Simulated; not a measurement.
# NiSi15C16, PBEsol +U: a self-consistent calculation at fixed positions

Program: an electronic-structure code (development build), plane waves with its own PAW datasets. The cell is a crystal's, with a point defect. It was generated, and needn't be a real material.

## Input

Lengths are in Å, energies in eV and positions fractional. Keys for the starting density, mixing and convergence are left out.

```yaml
crystal:
  lattice:
    - [-4.39903648, 4.39903648, 4.39903648]
    - [4.39903648, -4.39903648, 4.39903648]
    - [4.39903648, 4.39903648, -4.39903648]
  atoms:
    - { symbol: Ni, position: [0.0, 0.0, 0.0], spin: 2.0 }
    - { symbol: Si, position: [0.0, 0.25, 0.75] }
    - { symbol: Si, position: [0.0, 0.5, 0.5] }
    - { symbol: Si, position: [0.0, 0.75, 0.25] }
    - { symbol: Si, position: [0.25, 0.0, 0.75] }
    - { symbol: Si, position: [0.25, 0.25, 0.5] }
    - { symbol: Si, position: [0.25, 0.5, 0.25] }
    - { symbol: Si, position: [0.25, 0.75, 0.0] }
    - { symbol: Si, position: [0.5, 0.0, 0.5] }
    - { symbol: Si, position: [0.5, 0.25, 0.25] }
    - { symbol: Si, position: [0.5, 0.5, 0.0] }
    - { symbol: Si, position: [0.5, 0.75, 0.75] }
    - { symbol: Si, position: [0.75, 0.0, 0.25] }
    - { symbol: Si, position: [0.75, 0.25, 0.0] }
    - { symbol: Si, position: [0.75, 0.5, 0.75] }
    - { symbol: Si, position: [0.75, 0.75, 0.5] }
    - { symbol: C, position: [0.25, 0.25, 0.25] }
    - { symbol: C, position: [0.25, 0.5, 0.0] }
    - { symbol: C, position: [0.25, 0.75, 0.75] }
    - { symbol: C, position: [0.25, 0.0, 0.5] }
    - { symbol: C, position: [0.5, 0.25, 0.0] }
    - { symbol: C, position: [0.5, 0.5, 0.75] }
    - { symbol: C, position: [0.5, 0.75, 0.5] }
    - { symbol: C, position: [0.5, 0.0, 0.25] }
    - { symbol: C, position: [0.75, 0.25, 0.75] }
    - { symbol: C, position: [0.75, 0.5, 0.5] }
    - { symbol: C, position: [0.75, 0.75, 0.25] }
    - { symbol: C, position: [0.75, 0.0, 0.0] }
    - { symbol: C, position: [0.0, 0.25, 0.5] }
    - { symbol: C, position: [0.0, 0.5, 0.25] }
    - { symbol: C, position: [0.0, 0.75, 0.0] }
    - { symbol: C, position: [0.0, 0.0, 0.75] }
kpoints:
  mp_grid: { grid: [3, 3, 3], shift: [0.0, 0.0, 0.0] }
magnetization:
  spin_polarized: true
scf:
  occupations: { method: fermi_dirac }
hamiltonian:
  pseudopotentials: { kind: paw }
  xc: pbesol
  hubbard:
    projectors: all-electron-ortho-atomic
    sites: [{ species: Ni, l: d, u_eff: 5.24 }]
basis:
  ecutwfc: 420
total_charge: -2
```

## Result

- Free energy: -19055.1374 eV per cell, -595.4730 eV per atom (its zero depends on the PAW datasets)
- Energy extrapolated to zero smearing: -19055.1141 eV per cell
- Valence electrons: 144
- k-points at the start of the run: 14 (the crystal's symmetry wasn't imposed)
- Spin: collinear
- Total spin moment of the cell: about 2.0 μB

Electrons near each atom are the smooth valence density's integral over a sphere (radii in Å: Ni 1.38, Si 1.40, C 1.06). The spheres may overlap, only waves up to 11 Å⁻¹ are summed, and the values aren't ionic charges. The spin moments are the program's own, from other spheres that don't overlap.

| Atom | Electrons | Spin moment, μB |
|---|---|---|
| Ni 1 | 18.62 | 1.15 |
| Si 2 | 4.47 | 0.00 |
| Si 3 | 4.47 | 0.00 |
| Si 4 | 4.48 | 0.01 |
| Si 5 | 4.48 | 0.00 |
| Si 6 | 4.48 | 0.00 |
| Si 7 | 4.47 | 0.00 |
| Si 8 | 4.48 | 0.01 |
| Si 9 | 4.47 | 0.00 |
| Si 10 | 4.48 | 0.00 |
| Si 11 | 4.47 | 0.00 |
| Si 12 | 4.48 | 0.00 |
| Si 13 | 4.48 | 0.00 |
| Si 14 | 4.47 | 0.00 |
| Si 15 | 4.48 | 0.01 |
| Si 16 | 4.48 | 0.00 |
| C 17 | 4.15 | 0.06 |
| C 18 | 4.21 | 0.01 |
| C 19 | 4.21 | 0.01 |
| C 20 | 4.21 | 0.01 |
| C 21 | 4.21 | 0.01 |
| C 22 | 4.21 | 0.01 |
| C 23 | 4.21 | 0.01 |
| C 24 | 4.21 | 0.01 |
| C 25 | 4.21 | 0.01 |
| C 26 | 4.21 | 0.01 |
| C 27 | 4.21 | 0.01 |
| C 28 | 4.15 | 0.06 |
| C 29 | 4.21 | 0.01 |
| C 30 | 4.21 | 0.01 |
| C 31 | 4.15 | 0.04 |
| C 32 | 4.15 | 0.06 |

Eigenvalues of the Hubbard occupation matrices (spin up; spin down):

- Ni 1 3d: 0.95 0.96 0.96 0.98 0.98; 0.39 0.39 0.91 0.98 0.98

Long-wave Fourier components of the smooth valence density, as its integral over the cell times exp(-iG·r), in electrons:

| h k l | d, Å | Re | Im |
|---|---|---|---|
| 0 0 1 | 6.221 | 13.9 | 0.00 |
| 0 1 0 | 6.221 | 13.9 | -0.02 |
| 0 1 -1 | 6.221 | 13.9 | -0.02 |
| 1 0 0 | 6.221 | 13.9 | 0.00 |
| 1 0 -1 | 6.221 | 13.9 | 0.00 |
| 1 -1 0 | 6.221 | 13.9 | 0.02 |
| 1 1 -1 | 4.399 | 13.4 | -0.01 |
| 1 -1 1 | 4.399 | 13.4 | 0.01 |
| 1 -1 -1 | 4.399 | 13.4 | 0.01 |
| 0 1 1 | 3.592 | 13.1 | 0.07 |
| 0 1 -2 | 3.592 | 13.1 | 0.07 |
| 0 2 -1 | 3.592 | 13.0 | -0.11 |
| 1 0 1 | 3.592 | 13.1 | 0.08 |
| 1 0 -2 | 3.592 | 13.1 | 0.08 |

This state isn't known to be the ground state.
